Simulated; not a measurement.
# PbGeS3SeLi2, PBE: a self-consistent calculation at fixed positions

Program: an electronic-structure code (development build), plane waves with its own PAW datasets. The cell is a crystal's, with a point defect. It was generated, and needn't be a real material.

## Input

Lengths are in Å, energies in eV and positions fractional. Keys for the starting density, mixing and convergence are left out.

```yaml
crystal:
  lattice:
    - [-3.297179, 3.302871, 3.912883]
    - [3.291953, -3.309953, 3.914443]
    - [3.279759, 3.292533, -3.918835]
  atoms:
    - { symbol: Pb, position: [0.002974, 0.005194, 0.01702] }
    - { symbol: Ge, position: [0.502929, 0.498078, 0.990964] }
    - { symbol: S, position: [0.45446, 0.462803, 0.588855] }
    - { symbol: S, position: [0.524047, 0.12932, 0.993064] }
    - { symbol: S, position: [0.858023, 0.848886, 0.374457] }
    - { symbol: Se, position: [0.145492, 0.537789, 0.011433] }
    - { symbol: Li, position: [0.736367, 0.245213, 0.498974] }
    - { symbol: Li, position: [0.258667, 0.751628, 0.505249] }
kpoints:
  mp_grid: { grid: [4, 4, 4], shift: [0.0, 0.5, 0.0] }
magnetization:
  spin_polarized: false
scf:
  occupations: { method: gaussian, width: 0.0105 }
  lower_state_search: "off"
hamiltonian:
  pseudopotentials: { kind: paw }
  xc: pbe
basis:
  ecutwfc: 420
```

## Result

- Free energy: -24792.2575 eV per cell, -3099.0322 eV per atom (its zero depends on the PAW datasets)
- Energy extrapolated to zero smearing: -24792.2575 eV per cell
- Valence electrons: 68
- k-points at the start of the run: 32
- Spin: not polarised

Electrons near each atom are the smooth valence density's integral over a sphere (radii in Å: Pb 1.40, Ge 1.40, S 1.32, Se 1.40, Li 1.40). The spheres may overlap, only waves up to 11 Å⁻¹ are summed, and the values aren't ionic charges.

| Atom | Electrons |
|---|---|
| Pb 1 | 11.79 |
| Ge 2 | 13.39 |
| S 3 | 5.37 |
| S 4 | 5.33 |
| S 5 | 5.39 |
| Se 6 | 15.16 |
| Li 7 | 2.77 |
| Li 8 | 2.94 |

Long-wave Fourier components of the smooth valence density, as its integral over the cell times exp(-iG·r), in electrons:

| h k l | d, Å | Re | Im |
|---|---|---|---|
| 0 1 -1 | 5.048 | -13.0 | 2.65 |
| 1 0 0 | 5.039 | 0.96 | -7.98 |
| 1 0 -1 | 5.036 | 2.31 | -4.63 |
| 0 1 0 | 5.030 | -13.1 | 2.11 |
| 1 -1 0 | 4.668 | 12.1 | 5.52 |
| 0 0 1 | 4.643 | 28.2 | -1.94 |
| 1 1 -1 | 3.914 | 4.24 | 7.41 |
| 1 -1 1 | 3.298 | 6.19 | 4.80 |
| 1 -1 -1 | 3.286 | 5.35 | 5.52 |
| 0 2 -1 | 2.999 | 28.0 | -11.5 |
| 2 0 -1 | 2.998 | 18.6 | -16.5 |
| 1 1 -2 | 2.996 | 15.8 | 15.2 |
| 1 1 0 | 2.989 | 16.3 | 15.7 |
| 1 -2 1 | 2.764 | 5.83 | -9.04 |

This state isn't known to be the ground state.
